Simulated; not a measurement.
# WI2H2, revPBE: a self-consistent calculation at fixed positions

Program: an electronic-structure code (development build), plane waves with its own PAW datasets. The cell is a known structure type with other elements put in, at an estimated volume. It was generated, and needn't be a real material.

## Input

Lengths are in Å, energies in eV and positions fractional. Keys for the starting density, mixing and convergence are left out.

```yaml
crystal:
  lattice:
    - [0.0, 3.863002, 0.0]
    - [3.708181, 0.0, 0.0]
    - [1.854091, 1.931501, -8.224942]
  atoms:
    - { symbol: W, position: [0.0, 0.0, 0.0] }
    - { symbol: I, position: [0.16072, 0.16072, 0.67856] }
    - { symbol: I, position: [0.83928, 0.83928, 0.32144] }
    - { symbol: H, position: [0.5, 0.0, 0.0] }
    - { symbol: H, position: [0.0, 0.5, 0.0] }
kpoints:
  mp_grid: { grid: [5, 5, 3], shift: [0.0, 0.5, 0.0] }
magnetization:
  spin_polarized: false
scf:
  occupations: { method: fermi_dirac }
  lower_state_search: "off"
hamiltonian:
  pseudopotentials: { kind: paw }
  xc: revpbe
basis:
  ecutwfc: 420
```

## Result

- Free energy: -25462.4407 eV per cell, -5092.4881 eV per atom (its zero depends on the PAW datasets)
- Energy extrapolated to zero smearing: -25462.3721 eV per cell
- Valence electrons: 50
- k-points at the start of the run: 38
- Spin: not polarised

Electrons near each atom are the smooth valence density's integral over a sphere (radii in Å: W 1.40, I 1.40, H 0.66). The spheres may overlap, only waves up to 11 Å⁻¹ are summed, and the values aren't ionic charges.

| Atom | Electrons |
|---|---|
| W 1 | 12.17 |
| I 2 | 15.10 |
| I 3 | 15.10 |
| H 4 | 0.69 |
| H 5 | 0.73 |

Long-wave Fourier components of the smooth valence density, as its integral over the cell times exp(-iG·r), in electrons:

| h k l | d, Å | Re | Im |
|---|---|---|---|
| 0 0 1 | 8.225 | 0.96 | 0.00 |
| 0 0 2 | 4.112 | -4.58 | 0.00 |
| 1 0 0 | 3.761 | 21.6 | 0.00 |
| 1 0 1 | 3.761 | 21.6 | 0.00 |
| 0 1 0 | 3.617 | 21.0 | 0.00 |
| 0 1 1 | 3.617 | 21.0 | 0.00 |
| 1 0 2 | 3.158 | -13.3 | 0.00 |
| 1 0 -1 | 3.158 | -13.3 | 0.00 |
| 0 1 2 | 3.072 | -13.1 | 0.00 |
| 0 1 -1 | 3.072 | -13.1 | 0.00 |
| 0 0 3 | 2.742 | 25.8 | 0.00 |
| 1 1 1 | 2.675 | 23.2 | 0.00 |
| 1 -1 0 | 2.675 | 23.2 | 0.00 |
| 1 1 0 | 2.544 | -2.78 | 0.00 |

This state isn't known to be the ground state.
